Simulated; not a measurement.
# Ta2O7K2Sr, r2SCAN: a self-consistent calculation at fixed positions

Program: an electronic-structure code (development build), plane waves with its own PAW datasets. The cell is strained, with displaced atoms. It was generated, and needn't be a real material. It carries a charge of -1 e.

## Input

Lengths are in Å, energies in eV and positions fractional. Keys for the starting density, mixing and convergence are left out.

```yaml
crystal:
  lattice:
    - [0.00825, 3.954316, 0.089291]
    - [4.112327, 0.00825, 0.037879]
    - [1.956773, 1.737265, -11.03598]
  atoms:
    - { symbol: Ta, position: [0.413451, 0.398379, 0.191685] }
    - { symbol: Ta, position: [0.588153, 0.573857, 0.812354] }
    - { symbol: O, position: [0.668667, 0.681091, 0.64029] }
    - { symbol: O, position: [0.300443, 0.305399, 0.35464] }
    - { symbol: O, position: [0.506459, 0.471533, 0.000981] }
    - { symbol: O, position: [0.070409, 0.570912, 0.825547] }
    - { symbol: O, position: [0.571228, 0.084851, 0.828321] }
    - { symbol: O, position: [0.932535, 0.434384, 0.176345] }
    - { symbol: O, position: [0.412819, 0.950109, 0.166069] }
    - { symbol: K, position: [0.200046, 0.187555, 0.616294] }
    - { symbol: K, position: [0.809416, 0.804779, 0.383263] }
    - { symbol: Sr, position: [0.011027, 0.013106, 0.996439] }
kpoints:
  mp_grid: { grid: [5, 5, 2], shift: [0.5, 0.5, 0.5] }
magnetization:
  spin_polarized: false
scf:
  occupations: { method: fermi_dirac }
  lower_state_search: "off"
hamiltonian:
  pseudopotentials: { kind: paw }
  xc: r2scan
total_charge: -1
basis:
  ecutwfc: 500
```

## Result

- Free energy: -30515.0735 eV per cell, -2542.9228 eV per atom (its zero depends on the PAW datasets)
- Energy extrapolated to zero smearing: -30515.0292 eV per cell
- Valence electrons: 97
- k-points at the start of the run: 25
- Spin: not polarised

Electrons near each atom are the smooth valence density's integral over a sphere (radii in Å: Ta 1.40, O 0.95, K 1.40, Sr 1.40). The spheres may overlap, only waves up to 11 Å⁻¹ are summed, and the values aren't ionic charges.

| Atom | Electrons |
|---|---|
| Ta 1 | 12.16 |
| Ta 2 | 11.93 |
| O 3 | 5.73 |
| O 4 | 5.80 |
| O 5 | 5.79 |
| O 6 | 5.85 |
| O 7 | 5.80 |
| O 8 | 5.85 |
| O 9 | 5.81 |
| K 10 | 7.87 |
| K 11 | 7.87 |
| Sr 12 | 8.05 |

Long-wave Fourier components of the smooth valence density, as the integral over the cell of the density times exp(-iG·r), in electrons:

| h k l | d, Å | Re | Im |
|---|---|---|---|
| 0 0 1 | 11.090 | 15.4 | 0.01 |
| 0 0 2 | 5.545 | -15.2 | 0.38 |
| 0 1 0 | 4.056 | -13.0 | -3.68 |
| 0 1 1 | 4.030 | -13.0 | -3.10 |
| 1 0 0 | 3.920 | -13.1 | -1.20 |
| 1 0 1 | 3.861 | -13.1 | -1.22 |
| 0 0 3 | 3.697 | -7.39 | 1.00 |
| 0 1 -1 | 3.622 | 3.12 | -1.36 |
| 0 1 2 | 3.566 | 4.98 | -0.30 |
| 1 0 -1 | 3.551 | 2.89 | 0.80 |
| 1 0 2 | 3.422 | 2.36 | 1.63 |
| 0 1 -2 | 3.044 | 15.7 | 1.18 |
| 1 0 -2 | 3.018 | 15.1 | -0.85 |
| 0 1 3 | 2.988 | 16.1 | -0.33 |

This state isn't known to be the ground state.
